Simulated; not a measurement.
# Zn8Cl4N4, PBE: a self-consistent calculation at fixed positions

Program: an electronic-structure code (development build), plane waves with its own PAW datasets. The cell is strained, with displaced atoms. It was generated, and needn't be a real material.

## Input

Lengths are in Å, energies in eV and positions fractional. Keys for the starting density, mixing and convergence are left out.

```yaml
crystal:
  lattice:
    - [6.308031, -0.0177, -0.081201]
    - [-0.021325, 7.617632, -0.076769]
    - [-0.078594, -0.061672, 6.148957]
  atoms:
    - { symbol: Zn, position: [0.380494, 0.322145, 0.685626] }
    - { symbol: Zn, position: [0.632922, 0.669485, 0.191368] }
    - { symbol: Zn, position: [0.111401, 0.807884, 0.190178] }
    - { symbol: Zn, position: [0.873723, 0.16666, 0.683088] }
    - { symbol: Zn, position: [0.03267, 0.448571, 0.326954] }
    - { symbol: Zn, position: [0.9725, 0.555986, 0.812295] }
    - { symbol: Zn, position: [0.474784, 0.944204, 0.835836] }
    - { symbol: Zn, position: [0.521871, 0.044674, 0.312631] }
    - { symbol: Cl, position: [0.572964, 0.621629, 0.611583] }
    - { symbol: Cl, position: [0.391291, 0.379431, 0.112671] }
    - { symbol: Cl, position: [0.920227, 0.116667, 0.119383] }
    - { symbol: Cl, position: [0.068024, 0.859573, 0.621315] }
    - { symbol: "N", position: [0.081602, 0.353228, 0.639983] }
    - { symbol: "N", position: [0.900937, 0.615121, 0.148662] }
    - { symbol: "N", position: [0.415615, 0.868135, 0.130241] }
    - { symbol: "N", position: [0.592687, 0.115087, 0.594141] }
kpoints:
  mp_grid: { grid: [3, 3, 3], shift: [0.5, 0.0, 0.5] }
magnetization:
  spin_polarized: false
scf:
  occupations: { method: fermi_dirac }
  lower_state_search: "off"
hamiltonian:
  pseudopotentials: { kind: paw }
  xc: pbe
basis:
  ecutwfc: 420
```

## Result

- Free energy: -32412.1448 eV per cell, -2025.7590 eV per atom (its zero depends on the PAW datasets)
- Energy extrapolated to zero smearing: -32412.1448 eV per cell
- Valence electrons: 144
- k-points at the start of the run: 14
- Spin: not polarised

Electrons near each atom are the smooth valence density's integral over a sphere (radii in Å: Zn 1.40, Cl 1.28, N 1.02). The spheres may overlap, only waves up to 11 Å⁻¹ are summed, and the values aren't ionic charges.

| Atom | Electrons |
|---|---|
| Zn 1 | 11.32 |
| Zn 2 | 11.66 |
| Zn 3 | 11.32 |
| Zn 4 | 11.56 |
| Zn 5 | 11.42 |
| Zn 6 | 11.18 |
| Zn 7 | 11.21 |
| Zn 8 | 11.78 |
| Cl 9 | 6.17 |
| Cl 10 | 6.18 |
| Cl 11 | 6.17 |
| Cl 12 | 6.18 |
| N 13 | 4.82 |
| N 14 | 4.95 |
| N 15 | 4.86 |
| N 16 | 4.84 |

Long-wave Fourier components of the smooth valence density, as its integral over the cell times exp(-iG·r), in electrons:

| h k l | d, Å | Re | Im |
|---|---|---|---|
| 0 1 0 | 7.616 | -0.68 | 1.89 |
| 1 0 0 | 6.306 | 1.18 | 0.73 |
| 0 0 1 | 6.146 | -1.17 | -1.57 |
| 1 -1 0 | 4.872 | -20.8 | 1.30 |
| 1 1 0 | 4.843 | -23.7 | 2.28 |
| 0 1 -1 | 4.831 | -20.1 | 16.3 |
| 0 1 1 | 4.737 | 21.4 | 17.4 |
| 1 0 -1 | 4.459 | -1.33 | -1.67 |
| 1 0 1 | 4.346 | -0.79 | -0.65 |
| 1 1 -1 | 3.866 | 4.13 | -9.35 |
| 1 -1 -1 | 3.831 | 6.01 | -6.92 |
| 0 2 0 | 3.808 | 6.85 | -1.96 |
| 1 -1 1 | 3.805 | -5.74 | -4.94 |
| 1 1 1 | 3.745 | -6.06 | -4.54 |

This state isn't known to be the ground state.
